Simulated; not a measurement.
# Nb2Be2Na2, PBE +U: a self-consistent calculation at fixed positions

Program: an electronic-structure code (development build), plane waves with its own PAW datasets. The cell is a known structure type with other elements put in, at an estimated volume. It was generated, and needn't be a real material.

## Input

Lengths are in Å, energies in eV and positions fractional. Keys for the starting density, mixing and convergence are left out.

```yaml
crystal:
  lattice:
    - [3.807738, 0.0, 0.0]
    - [-1.903869, 3.297598, 0.0]
    - [0.0, 0.0, 8.563735]
  atoms:
    - { symbol: Nb, position: [0.3333, 0.6667, 0.25] }
    - { symbol: Nb, position: [0.6666, 0.3333, 0.75] }
    - { symbol: Be, position: [0.3333, 0.6667, 0.75] }
    - { symbol: Be, position: [0.6666, 0.3333, 0.25] }
    - { symbol: Na, position: [0.0, 0.0, 0.0] }
    - { symbol: Na, position: [0.0, 0.0, 0.5] }
kpoints:
  mp_grid: { grid: [6, 6, 2], shift: [0.0, 0.0, 0.5] }
magnetization:
  spin_polarized: false
scf:
  occupations: { method: fermi_dirac }
  lower_state_search: "off"
hamiltonian:
  pseudopotentials: { kind: paw }
  xc: pbe
  hubbard:
    projectors: all-electron-ortho-atomic
    sites: [{ species: Nb, l: d, u: 4.58, j: 0.92 }]
basis:
  ecutwfc: 420
```

## Result

- Free energy: -12245.6247 eV per cell, -2040.9374 eV per atom (its zero depends on the PAW datasets)
- Energy extrapolated to zero smearing: -12245.5386 eV per cell
- Valence electrons: 48
- k-points at the start of the run: 13
- Spin: not polarised

Electrons near each atom are the smooth valence density's integral over a sphere (radii in Å: Nb 1.40, Be 1.31, Na 1.40). The spheres may overlap, only waves up to 11 Å⁻¹ are summed, and the values aren't ionic charges.

| Atom | Electrons |
|---|---|
| Nb 1 | 11.43 |
| Nb 2 | 11.43 |
| Be 3 | 2.52 |
| Be 4 | 2.52 |
| Na 5 | 8.46 |
| Na 6 | 8.46 |

Eigenvalues of the Hubbard occupation matrices (for one spin):

- Nb 1 4d: 0.26 0.26 0.66 0.66 0.75
- Nb 2 4d: 0.26 0.26 0.66 0.66 0.75

Long-wave Fourier components of the smooth valence density, as its integral over the cell times exp(-iG·r), in electrons:

| h k l | d, Å | Re | Im |
|---|---|---|---|
| 0 0 2 | 4.282 | -5.84 | 0.00 |
| 0 1 0 | 3.298 | 5.61 | 0.00 |
| 1 0 0 | 3.298 | 5.60 | 0.00 |
| 1 -1 0 | 3.298 | 5.60 | 0.00 |
| 0 1 1 | 3.077 | 10.8 | 0.00 |
| 0 1 -1 | 3.077 | -10.8 | 0.00 |
| 1 0 1 | 3.077 | -10.8 | 0.00 |
| 1 0 -1 | 3.077 | 10.8 | 0.00 |
| 1 -1 1 | 3.077 | 10.8 | 0.00 |
| 1 -1 -1 | 3.077 | -10.8 | 0.00 |
| 0 1 2 | 2.613 | 18.5 | 0.00 |
| 0 1 -2 | 2.613 | 18.5 | 0.00 |
| 1 0 2 | 2.613 | 18.5 | 0.00 |
| 1 0 -2 | 2.613 | 18.5 | 0.00 |

A later search on this cell and these settings reached a lower state, so the state above isn't the ground state.
